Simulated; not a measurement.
# TmGa3, PBE: a self-consistent calculation at fixed positions

Program: an electronic-structure code (development build), plane waves with its own PAW datasets. The cell matches entry 4001870 of the Crystallography Open Database, at 1.006 times its volume per atom.

## Input

Lengths are in Å, energies in eV and positions fractional. Keys for the starting density, mixing and convergence are left out.

```yaml
crystal:
  lattice:
    - [4.210646, 0.0, 0.0]
    - [0.0, 4.210646, 0.0]
    - [0.0, 0.0, 4.210646]
  atoms:
    - { symbol: Tm, position: [0.0, 0.0, 0.0] }
    - { symbol: Ga, position: [0.0, 0.5, 0.5] }
    - { symbol: Ga, position: [0.5, 0.0, 0.5] }
    - { symbol: Ga, position: [0.5, 0.5, 0.0] }
kpoints:
  mp_grid: { grid: [4, 4, 4], shift: [0.0, 0.0, 0.0] }
magnetization:
  spin_polarized: false
scf:
  occupations: { method: fermi_dirac }
  lower_state_search: "off"
hamiltonian:
  pseudopotentials: { kind: paw }
  xc: pbe
basis:
  ecutwfc: 420
```

## Result

- Free energy: -24262.3849 eV per cell, -6065.5962 eV per atom (its zero depends on the PAW datasets)
- Energy extrapolated to zero smearing: -24262.2120 eV per cell
- Valence electrons: 62
- k-points at the start of the run: 10
- Spin: not polarised

Electrons near each atom are the smooth valence density's integral over a sphere (radii in Å: Tm 1.40, Ga 1.40). The spheres may overlap, only waves up to 11 Å⁻¹ are summed, and the values aren't ionic charges.

| Atom | Electrons |
|---|---|
| Tm 1 | 20.99 |
| Ga 2 | 11.95 |
| Ga 3 | 11.95 |
| Ga 4 | 11.95 |

Long-wave Fourier components of the smooth valence density, as its integral over the cell times exp(-iG·r), in electrons:

| h k l | d, Å | Re | Im |
|---|---|---|---|
| 0 0 1 | 4.211 | 7.96 | 0.00 |
| 0 1 0 | 4.211 | 7.96 | 0.00 |
| 1 0 0 | 4.211 | 7.96 | 0.00 |
| 0 1 1 | 2.977 | 6.59 | 0.00 |
| 0 1 -1 | 2.977 | 6.59 | 0.00 |
| 1 0 1 | 2.977 | 6.59 | 0.00 |
| 1 0 -1 | 2.977 | 6.59 | 0.00 |
| 1 1 0 | 2.977 | 6.59 | 0.00 |
| 1 -1 0 | 2.977 | 6.59 | 0.00 |
| 1 1 1 | 2.431 | 37.6 | 0.00 |
| 1 1 -1 | 2.431 | 37.6 | 0.00 |
| 1 -1 1 | 2.431 | 37.6 | 0.00 |
| 1 -1 -1 | 2.431 | 37.6 | 0.00 |
| 0 0 2 | 2.105 | 33.7 | 0.00 |

This state isn't known to be the ground state.
